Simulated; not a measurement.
# Li6Ce2Hg4, r2SCAN: a self-consistent calculation at fixed positions

Program: an electronic-structure code (development build), plane waves with its own PAW datasets. The cell is a known structure type with other elements put in, at an estimated volume. It was generated, and needn't be a real material.

## Input

Lengths are in Å, energies in eV and positions fractional. Keys for the starting density, mixing and convergence are left out.

```yaml
crystal:
  lattice:
    - [0.0, 7.8650947, 0.0]
    - [-2.27046005, 3.93254735, 7.20549657]
    - [2.27046005, 3.93254735, 7.20549657]
  atoms:
    - { symbol: Li, position: [0.00935, 0.32405, 0.32395] }
    - { symbol: Li, position: [0.50935, 0.82405, 0.82395] }
    - { symbol: Li, position: [0.49065, 0.17595, 0.17605] }
    - { symbol: Li, position: [0.99065, 0.67595, 0.67605] }
    - { symbol: Li, position: [0.25, 0.75, 0.75] }
    - { symbol: Li, position: [0.75, 0.25, 0.25] }
    - { symbol: Ce, position: [0.0, 0.0, 0.0], spin: 1.0 }
    - { symbol: Ce, position: [0.5, 0.5, 0.5], spin: 1.0 }
    - { symbol: Hg, position: [0.20939, 0.12401, 0.12391] }
    - { symbol: Hg, position: [0.70939, 0.62401, 0.62391] }
    - { symbol: Hg, position: [0.29061, 0.37599, 0.37609] }
    - { symbol: Hg, position: [0.79061, 0.87599, 0.87609] }
kpoints:
  mp_grid: { grid: [3, 4, 4], shift: [0.0, 0.5, 0.5] }
magnetization:
  spin_polarized: true
scf:
  occupations: { method: fermi_dirac, width: 0.0405 }
hamiltonian:
  pseudopotentials: { kind: paw }
  xc: r2scan
basis:
  ecutwfc: 500
```

## Result

- Free energy: -69725.0717 eV per cell, -5810.4226 eV per atom (its zero depends on the PAW datasets)
- Energy extrapolated to zero smearing: -69725.0481 eV per cell
- Valence electrons: 122
- k-points at the start of the run: 24
- Spin: collinear
- Total spin moment of the cell: about 3.7 μB

Electrons near each atom are the smooth valence density's integral over a sphere (radii in Å: Li 1.40, Ce 1.40, Hg 1.40). The spheres may overlap, only waves up to 11 Å⁻¹ are summed, and the values aren't ionic charges. The spin moments are the program's own, from other spheres that don't overlap.

| Atom | Electrons | Spin moment, μB |
|---|---|---|
| Li 1 | 2.74 | 0.02 |
| Li 2 | 2.74 | 0.02 |
| Li 3 | 2.74 | 0.02 |
| Li 4 | 2.74 | 0.02 |
| Li 5 | 2.58 | 0.04 |
| Li 6 | 2.58 | 0.04 |
| Ce 7 | 9.27 | 1.16 |
| Ce 8 | 9.27 | 1.16 |
| Hg 9 | 18.70 | 0.03 |
| Hg 10 | 18.70 | 0.03 |
| Hg 11 | 18.70 | 0.03 |
| Hg 12 | 18.70 | 0.03 |

Long-wave Fourier components of the smooth valence density, as its integral over the cell times exp(-iG·r), in electrons:

| h k l | d, Å | Re | Im |
|---|---|---|---|
| 0 1 1 | 7.205 | 9.07 | 0.00 |
| 1 1 0 | 3.933 | -17.0 | 0.00 |
| 1 0 1 | 3.933 | -17.0 | 0.00 |
| 2 1 1 | 3.933 | -17.0 | 0.00 |
| 0 2 2 | 3.603 | -43.6 | 0.00 |
| 1 0 -1 | 3.452 | 51.7 | 0.00 |
| 1 1 2 | 3.452 | -33.4 | 0.00 |
| 1 2 1 | 3.452 | -33.3 | 0.00 |
| 1 -1 0 | 3.452 | 51.7 | 0.00 |
| 2 0 0 | 3.452 | -33.4 | 0.00 |
| 2 2 2 | 3.452 | 51.7 | 0.00 |
| 1 2 3 | 2.656 | 27.2 | 0.00 |
| 1 -1 -2 | 2.656 | 40.6 | 0.00 |
| 1 3 2 | 2.656 | 27.2 | 0.00 |

This state isn't known to be the ground state. An open f shell has many self-consistent states, and a run often ends in a higher one.
